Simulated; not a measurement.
# CsClF, PBEsol: a self-consistent calculation at fixed positions

Program: an electronic-structure code (development build), plane waves with its own PAW datasets. The system is an isolated atom, molecule or cluster in a periodic box.

## Input

Lengths are in Å, energies in eV and positions fractional. Keys for the starting density, mixing and convergence are left out.

```yaml
crystal:
  lattice:
    - [14.792322, 0.0, 0.0]
    - [0.0, 14.792322, 0.0]
    - [0.0, 0.0, 14.792322]
  atoms:
    - { symbol: Cs, position: [0.5, 0.5, 0.5] }
    - { symbol: Cl, position: [0.5, 0.5, 0.71073807] }
    - { symbol: F, position: [0.5, 0.5, 0.304730557] }
kpoints:
  mp_grid: { grid: [1, 1, 1], shift: [0.0, 0.0, 0.0] }
magnetization:
  spin_polarized: false
scf:
  occupations: { method: fermi_dirac }
  lower_state_search: "off"
hamiltonian:
  pseudopotentials: { kind: paw }
  xc: pbesol
total_charge: 1
basis:
  ecutwfc: 420
```

## Result

- Free energy: -7438.0709 eV per cell, -2479.3570 eV per atom (its zero depends on the PAW datasets)
- Energy extrapolated to zero smearing: -7437.8310 eV per cell
- Valence electrons: 22
- k-points at the start of the run: 1
- Spin: not polarised

Electrons near each atom are the smooth valence density's integral over a sphere (radii in Å: Cs 1.40, Cl 1.28, F 0.96). The spheres may overlap, only waves up to 11 Å⁻¹ are summed, and the values aren't ionic charges.

| Atom | Electrons |
|---|---|
| Cs 1 | 6.65 |
| Cl 2 | 5.76 |
| F 3 | 6.32 |

Long-wave Fourier components of the smooth valence density, as its integral over the cell times exp(-iG·r), in electrons:

| h k l | d, Å | Re | Im |
|---|---|---|---|
| 0 0 1 | 14.792 | -11.8 | -0.19 |
| 0 1 0 | 14.792 | -21.4 | 0.00 |
| 1 0 0 | 14.792 | -21.4 | 0.00 |
| 0 1 1 | 10.460 | 11.4 | 0.29 |
| 0 1 -1 | 10.460 | 11.4 | -0.29 |
| 1 0 1 | 10.460 | 11.4 | 0.29 |
| 1 0 -1 | 10.460 | 11.4 | -0.29 |
| 1 1 0 | 10.460 | 20.8 | 0.00 |
| 1 -1 0 | 10.460 | 20.8 | 0.00 |
| 1 1 1 | 8.540 | -11.1 | -0.39 |
| 1 1 -1 | 8.540 | -11.1 | 0.39 |
| 1 -1 1 | 8.540 | -11.1 | -0.39 |
| 1 -1 -1 | 8.540 | -11.1 | 0.39 |
| 0 0 2 | 7.396 | -3.65 | 1.34 |

This state isn't known to be the ground state.
